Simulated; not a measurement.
# Cs2Br6Mn2, PBE: a self-consistent calculation at fixed positions

Program: an electronic-structure code (development build), plane waves with its own PAW datasets. The cell is a known structure type with other elements put in, at an estimated volume. It was generated, and needn't be a real material.

## Input

Lengths are in Å, energies in eV and positions fractional. Keys for the starting density, mixing and convergence are left out.

```yaml
crystal:
  lattice:
    - [7.525979, 0.0, 0.0]
    - [-3.76299, 6.517691, 0.0]
    - [0.0, 0.0, 6.393866]
  atoms:
    - { symbol: Cs, position: [0.3333, 0.6667, 0.75] }
    - { symbol: Cs, position: [0.6666, 0.3333, 0.25] }
    - { symbol: Br, position: [0.1653, 0.8347, 0.25] }
    - { symbol: Br, position: [0.3306, 0.1653, 0.75] }
    - { symbol: Br, position: [0.1653, 0.3306, 0.25] }
    - { symbol: Br, position: [0.8347, 0.1653, 0.75] }
    - { symbol: Br, position: [0.6694, 0.8347, 0.25] }
    - { symbol: Br, position: [0.8347, 0.6694, 0.75] }
    - { symbol: Mn, position: [0.0, 0.0, 0.0] }
    - { symbol: Mn, position: [0.0, 0.0, 0.5] }
kpoints:
  mp_grid: { grid: [3, 3, 3], shift: [0.0, 0.0, 0.5] }
magnetization:
  spin_polarized: false
scf:
  occupations: { method: fermi_dirac }
  lower_state_search: "off"
hamiltonian:
  pseudopotentials: { kind: paw }
  xc: pbe
total_charge: 1
basis:
  ecutwfc: 420
```

## Result

- Free energy: -35851.0349 eV per cell, -3585.1035 eV per atom (its zero depends on the PAW datasets)
- Energy extrapolated to zero smearing: -35850.7968 eV per cell
- Valence electrons: 89
- k-points at the start of the run: 8
- Spin: not polarised

Electrons near each atom are the smooth valence density's integral over a sphere (radii in Å: Cs 1.40, Br 1.40, Mn 1.40). The spheres may overlap, only waves up to 11 Å⁻¹ are summed, and the values aren't ionic charges.

| Atom | Electrons |
|---|---|
| Cs 1 | 6.66 |
| Cs 2 | 6.66 |
| Br 3 | 6.00 |
| Br 4 | 6.00 |
| Br 5 | 6.00 |
| Br 6 | 6.00 |
| Br 7 | 6.00 |
| Br 8 | 6.00 |
| Mn 9 | 13.94 |
| Mn 10 | 13.94 |

Long-wave Fourier components of the smooth valence density, as its integral over the cell times exp(-iG·r), in electrons:

| h k l | d, Å | Re | Im |
|---|---|---|---|
| 0 1 0 | 6.518 | 26.5 | 0.00 |
| 1 0 0 | 6.518 | 26.5 | 0.00 |
| 1 -1 0 | 6.518 | 26.5 | 0.00 |
| 0 1 1 | 4.564 | -1.24 | 0.00 |
| 0 1 -1 | 4.564 | 1.24 | 0.00 |
| 1 0 1 | 4.564 | 1.23 | 0.00 |
| 1 0 -1 | 4.564 | -1.23 | 0.00 |
| 1 -1 1 | 4.564 | -1.23 | 0.00 |
| 1 -1 -1 | 4.564 | 1.23 | 0.00 |
| 1 -2 0 | 3.763 | 23.6 | 0.00 |
| 1 1 0 | 3.763 | 23.6 | 0.00 |
| 2 -1 0 | 3.763 | 23.6 | 0.01 |
| 0 2 0 | 3.259 | 8.32 | 0.00 |
| 2 0 0 | 3.259 | 8.32 | 0.00 |

This state isn't known to be the ground state.
